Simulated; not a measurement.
# TeAs2Br5Cl, PBE: a self-consistent calculation at fixed positions

Program: an electronic-structure code (development build), plane waves with its own PAW datasets. The cell is a crystal's, with a point defect. It was generated, and needn't be a real material.

## Input

Lengths are in Å, energies in eV and positions fractional. Keys for the starting density, mixing and convergence are left out.

```yaml
crystal:
  lattice:
    - [0.015692, 5.147737, 5.138752]
    - [5.172964, -0.031559, 5.186004]
    - [5.089633, 5.111657, 0.051772]
  atoms:
    - { symbol: Te, position: [0.001602, 0.988584, 0.001828] }
    - { symbol: As, position: [0.252605, 0.253331, 0.248816] }
    - { symbol: As, position: [0.749845, 0.750989, 0.748888] }
    - { symbol: Br, position: [0.746553, 0.252509, 0.245403] }
    - { symbol: Br, position: [0.24262, 0.751336, 0.253398] }
    - { symbol: Br, position: [0.243645, 0.752327, 0.759934] }
    - { symbol: Br, position: [0.756553, 0.239717, 0.760116] }
    - { symbol: Br, position: [0.251348, 0.243614, 0.745174] }
    - { symbol: Cl, position: [0.760092, 0.752952, 0.24486] }
kpoints:
  mp_grid: { grid: [3, 3, 3], shift: [0.5, 0.0, 0.0] }
magnetization:
  spin_polarized: false
scf:
  occupations: { method: fermi_dirac }
  lower_state_search: "off"
hamiltonian:
  pseudopotentials: { kind: paw }
  xc: pbe
basis:
  ecutwfc: 420
```

## Result

- Free energy: -31683.4508 eV per cell, -3520.3834 eV per atom (its zero depends on the PAW datasets)
- Energy extrapolated to zero smearing: -31683.2858 eV per cell
- Valence electrons: 88
- k-points at the start of the run: 14
- Spin: not polarised

Electrons near each atom are the smooth valence density's integral over a sphere (radii in Å: Te 1.40, As 1.40, Br 1.40, Cl 1.28). The spheres may overlap, only waves up to 11 Å⁻¹ are summed, and the values aren't ionic charges.

| Atom | Electrons |
|---|---|
| Te 1 | 14.18 |
| As 2 | 13.29 |
| As 3 | 13.28 |
| Br 4 | 6.02 |
| Br 5 | 6.04 |
| Br 6 | 6.09 |
| Br 7 | 6.06 |
| Br 8 | 6.02 |
| Cl 9 | 6.18 |

Long-wave Fourier components of the smooth valence density, as its integral over the cell times exp(-iG·r), in electrons:

| h k l | d, Å | Re | Im |
|---|---|---|---|
| 0 1 0 | 5.992 | 14.0 | 1.26 |
| 1 1 1 | 5.943 | 15.2 | 0.95 |
| 1 0 0 | 5.919 | 14.1 | 0.20 |
| 0 0 1 | 5.863 | 14.1 | -0.53 |
| 1 0 1 | 5.145 | -1.88 | 0.23 |
| 1 1 0 | 5.136 | -2.71 | 2.07 |
| 0 1 1 | 5.122 | -1.94 | 1.55 |
| 1 2 1 | 3.662 | 24.3 | 0.84 |
| 1 -1 0 | 3.654 | 25.6 | -1.28 |
| 2 1 1 | 3.637 | 24.4 | 0.51 |
| 0 1 -1 | 3.633 | 24.3 | 0.07 |
| 1 1 2 | 3.606 | 25.5 | 1.07 |
| 1 0 -1 | 3.592 | 24.3 | 0.20 |
| 0 2 1 | 3.118 | 10.1 | 1.91 |

This state isn't known to be the ground state.
